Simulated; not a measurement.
# Ir4Ce2Sn4, PBE: a self-consistent calculation at fixed positions

Program: an electronic-structure code (development build), plane waves with its own PAW datasets. The cell is a crystal's, with a point defect. It was generated, and needn't be a real material.

## Input

Lengths are in Å, energies in eV and positions fractional. Keys for the starting density, mixing and convergence are left out.

```yaml
crystal:
  lattice:
    - [4.423295, 0.032428, 0.037341]
    - [0.032428, 4.315282, 0.050618]
    - [0.083363, 0.113004, 9.570473]
  atoms:
    - { symbol: Ir, position: [0.010755, 0.459704, 0.64999] }
    - { symbol: Ir, position: [0.477809, 0.995933, 0.373948] }
    - { symbol: Ce, position: [0.998454, 0.460024, 0.233344] }
    - { symbol: Ce, position: [0.511981, 0.02624, 0.747735] }
    - { symbol: Sn, position: [0.018856, 0.010295, 0.501253] }
    - { symbol: Sn, position: [0.500529, 0.520658, 0.504815] }
    - { symbol: Ir, position: [0.01848, 0.006947, 0.996172] }
    - { symbol: Sn, position: [0.524274, 0.508301, 0.994569] }
    - { symbol: Sn, position: [0.016657, 0.512303, 0.899044] }
    - { symbol: Ir, position: [0.528178, 0.030726, 0.08918] }
kpoints:
  mp_grid: { grid: [4, 4, 2], shift: [0.0, 0.0, 0.0] }
magnetization:
  spin_polarized: false
scf:
  occupations: { method: fermi_dirac }
  lower_state_search: "off"
hamiltonian:
  pseudopotentials: { kind: paw }
  xc: pbe
basis:
  ecutwfc: 420
```

## Result

- Free energy: -84984.0079 eV per cell, -8498.4008 eV per atom (its zero depends on the PAW datasets)
- Energy extrapolated to zero smearing: -84983.8009 eV per cell
- Valence electrons: 148
- k-points at the start of the run: 20
- Spin: not polarised

Electrons near each atom are the smooth valence density's integral over a sphere (radii in Å: Ir 1.40, Ce 1.40, Sn 1.40). The spheres may overlap, only waves up to 11 Å⁻¹ are summed, and the values aren't ionic charges.

| Atom | Electrons |
|---|---|
| Ir 1 | 16.45 |
| Ir 2 | 16.41 |
| Ce 3 | 9.38 |
| Ce 4 | 9.46 |
| Sn 5 | 12.90 |
| Sn 6 | 12.84 |
| Ir 7 | 16.78 |
| Sn 8 | 13.39 |
| Sn 9 | 13.47 |
| Ir 10 | 16.74 |

Long-wave Fourier components of the smooth valence density, as its integral over the cell times exp(-iG·r), in electrons:

| h k l | d, Å | Re | Im |
|---|---|---|---|
| 0 0 1 | 9.568 | 7.35 | 2.21 |
| 0 0 2 | 4.784 | 35.5 | -2.48 |
| 1 0 0 | 4.422 | 0.18 | -2.04 |
| 0 1 0 | 4.314 | 5.52 | -7.05 |
| 1 0 1 | 4.040 | 3.18 | 21.7 |
| 1 0 -1 | 3.989 | 1.61 | -13.7 |
| 0 1 1 | 3.968 | 2.65 | -18.8 |
| 0 1 -1 | 3.899 | 1.73 | 17.5 |
| 1 0 2 | 3.275 | 0.28 | -4.34 |
| 0 1 2 | 3.242 | 1.39 | 6.98 |
| 1 0 -2 | 3.220 | -6.45 | 3.14 |
| 0 0 3 | 3.189 | 14.4 | -4.11 |
| 0 1 -2 | 3.167 | 12.4 | -1.36 |
| 1 1 0 | 3.111 | -12.5 | -4.51 |

This state isn't known to be the ground state.
